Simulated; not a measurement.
# Rb4F4, a composed functional: a self-consistent calculation at fixed positions

Program: an electronic-structure code (development build), plane waves with its own PAW datasets. The cell is a known structure type with other elements put in, at an estimated volume, with no exact symmetry. It was generated, and needn't be a real material.

## Input

Lengths are in Å, energies in eV and positions fractional. Keys for the starting density, mixing and convergence are left out.

```yaml
crystal:
  lattice:
    - [-5.67290654, 0.15075423, 0.04890505]
    - [-0.04890505, -0.06998294, 5.40897859]
    - [-3.01166054, 5.60707173, 2.65895787]
  atoms:
    - { symbol: Rb, position: [0.001591, 0.000867, 0.038818] }
    - { symbol: Rb, position: [0.500659, 0.513193, 0.004126] }
    - { symbol: Rb, position: [0.224313, 0.764982, 0.475907] }
    - { symbol: Rb, position: [0.780492, 0.224201, 0.476784] }
    - { symbol: F, position: [0.284099, 0.277821, 0.497624] }
    - { symbol: F, position: [0.743776, 0.75594, 0.500479] }
    - { symbol: F, position: [0.01204, 0.533069, 0.007658] }
    - { symbol: F, position: [0.545059, 0.043881, 0.939138] }
kpoints:
  mp_grid: { grid: [2, 2, 2], shift: [0, 0, 0] }
magnetization:
  spin_polarized: false
scf:
  occupations: { method: cold, width: 0.1865 }
hamiltonian:
  pseudopotentials: { kind: paw }
  xc: { preset: r2scan0, exx: 0.193 }
basis:
  ecutwfc: 500
```

## Result

The hybrid ran on the mesh above. Its free energy and density were then corrected to a 4×4×3 mesh, by adding the change that an r2SCAN run showed between the two meshes.

- Free energy: -16359.5316 eV per cell, -2044.9414 eV per atom (its zero depends on the PAW datasets)
- Valence electrons: 64
- k-points at the start of the run: 8
- Spin: not polarised

Electrons near each atom are the smooth valence density's integral over a sphere (radii in Å: Rb 1.40, F 0.96). The spheres may overlap, only waves up to 11 Å⁻¹ are summed, and the values aren't ionic charges.

| Atom | Electrons |
|---|---|
| Rb 1 | 7.50 |
| Rb 2 | 7.49 |
| Rb 3 | 7.49 |
| Rb 4 | 7.53 |
| F 5 | 6.73 |
| F 6 | 6.76 |
| F 7 | 6.74 |
| F 8 | 6.74 |

Long-wave Fourier components of the smooth valence density, as the integral over the cell of the density times exp(-iG·r), in electrons:

| h k l | d, Å | Re | Im |
|---|---|---|---|
| 0 0 1 | 5.559 | -0.56 | -1.72 |
| 1 0 1 | 5.162 | -0.97 | -3.43 |
| 1 0 0 | 4.942 | 0.83 | 1.46 |
| 0 1 0 | 4.913 | 0.64 | 0.15 |
| 0 1 1 | 4.813 | -0.76 | 1.19 |
| 1 1 1 | 3.949 | -0.06 | -3.04 |
| 1 -1 0 | 3.876 | 0.55 | 0.38 |
| 1 -1 1 | 3.266 | -5.15 | -2.94 |
| 1 1 2 | 3.248 | -5.19 | 3.05 |
| 1 1 0 | 3.192 | -3.62 | 6.56 |
| 1 0 2 | 3.181 | 0.36 | -5.01 |
| 1 -1 -1 | 3.099 | -5.59 | 0.86 |
| 0 1 -1 | 3.095 | -1.49 | -1.28 |
| 1 0 -1 | 3.028 | 1.12 | 4.32 |

This state isn't known to be the ground state.
